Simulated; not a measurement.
# Mn4Ir4, a composed functional: a self-consistent calculation at fixed positions

Program: an electronic-structure code (development build), plane waves with its own PAW datasets. The cell is strained, with displaced atoms. It was generated, and needn't be a real material.

## Input

Lengths are in Å, energies in eV and positions fractional. Keys for the starting density, mixing and convergence are left out.

```yaml
crystal:
  lattice:
    - [3.946082, -0.03109, -0.084876]
    - [-0.03109, 3.864856, -0.031751]
    - [-0.160416, -0.06001, 7.376753]
  atoms:
    - { symbol: Mn, position: [0.016376, 0.490496, 0.280454], spin: 4.5 }
    - { symbol: Mn, position: [0.958034, 0.488382, 0.747206], spin: 4.5 }
    - { symbol: Mn, position: [0.508508, 0.971875, 0.25433], spin: 4.5 }
    - { symbol: Mn, position: [0.537365, 0.993702, 0.753464], spin: 4.5 }
    - { symbol: Ir, position: [0.988608, 0.979139, 0.998728], spin: 1.0 }
    - { symbol: Ir, position: [0.99246, 0.988452, 0.48684], spin: 1.0 }
    - { symbol: Ir, position: [0.505203, 0.519817, 0.993799], spin: 1.0 }
    - { symbol: Ir, position: [0.49993, 0.542202, 0.497933], spin: 1.0 }
kpoints:
  mp_grid: { grid: [5, 5, 3], shift: [0.5, 0.5, 0.0] }
magnetization:
  spin_polarized: true
scf:
  occupations: { method: fermi_dirac }
hamiltonian:
  pseudopotentials: { kind: paw }
  xc: { exchange: r2scan, correlation: pbe }
basis:
  ecutwfc: 500
```

## Result

- Free energy: -63403.3645 eV per cell, -7925.4206 eV per atom (its zero depends on the PAW datasets)
- Energy extrapolated to zero smearing: -63403.2687 eV per cell
- Valence electrons: 128
- k-points at the start of the run: 38
- Spin: collinear
- Total spin moment of the cell: about 0.0 μB

Electrons near each atom are the smooth valence density's integral over a sphere (radii in Å: Mn 1.40, Ir 1.40). The spheres may overlap, only waves up to 11 Å⁻¹ are summed, and the values aren't ionic charges. The spin moments are the program's own, from other spheres that don't overlap.

| Atom | Electrons | Spin moment, μB |
|---|---|---|
| Mn 1 | 14.75 | -3.42 |
| Mn 2 | 14.61 | -3.55 |
| Mn 3 | 14.68 | 3.46 |
| Mn 4 | 14.67 | 3.48 |
| Ir 5 | 16.11 | 0.01 |
| Ir 6 | 16.28 | -0.02 |
| Ir 7 | 16.11 | 0.03 |
| Ir 8 | 16.30 | 0.01 |

Long-wave Fourier components of the smooth valence density, as its integral over the cell times exp(-iG·r), in electrons:

| h k l | d, Å | Re | Im |
|---|---|---|---|
| 0 0 1 | 7.371 | -2.93 | -0.50 |
| 1 0 0 | 3.943 | -0.18 | 7.20 |
| 0 1 0 | 3.864 | 0.24 | 8.20 |
| 0 0 2 | 3.685 | 1.74 | 8.49 |
| 1 0 -1 | 3.541 | 3.90 | 1.88 |
| 0 1 -1 | 3.446 | 0.21 | 0.36 |
| 1 0 1 | 3.416 | -8.22 | -0.12 |
| 0 1 1 | 3.399 | 3.65 | -1.94 |
| 1 -1 0 | 2.783 | -2.05 | 7.22 |
| 1 0 -2 | 2.753 | 0.44 | -6.15 |
| 1 1 0 | 2.737 | -2.68 | -3.01 |
| 0 1 -2 | 2.690 | -0.18 | 6.01 |
| 0 1 2 | 2.645 | -0.57 | 2.66 |
| 1 0 2 | 2.636 | 0.89 | -0.01 |

This state isn't known to be the ground state.
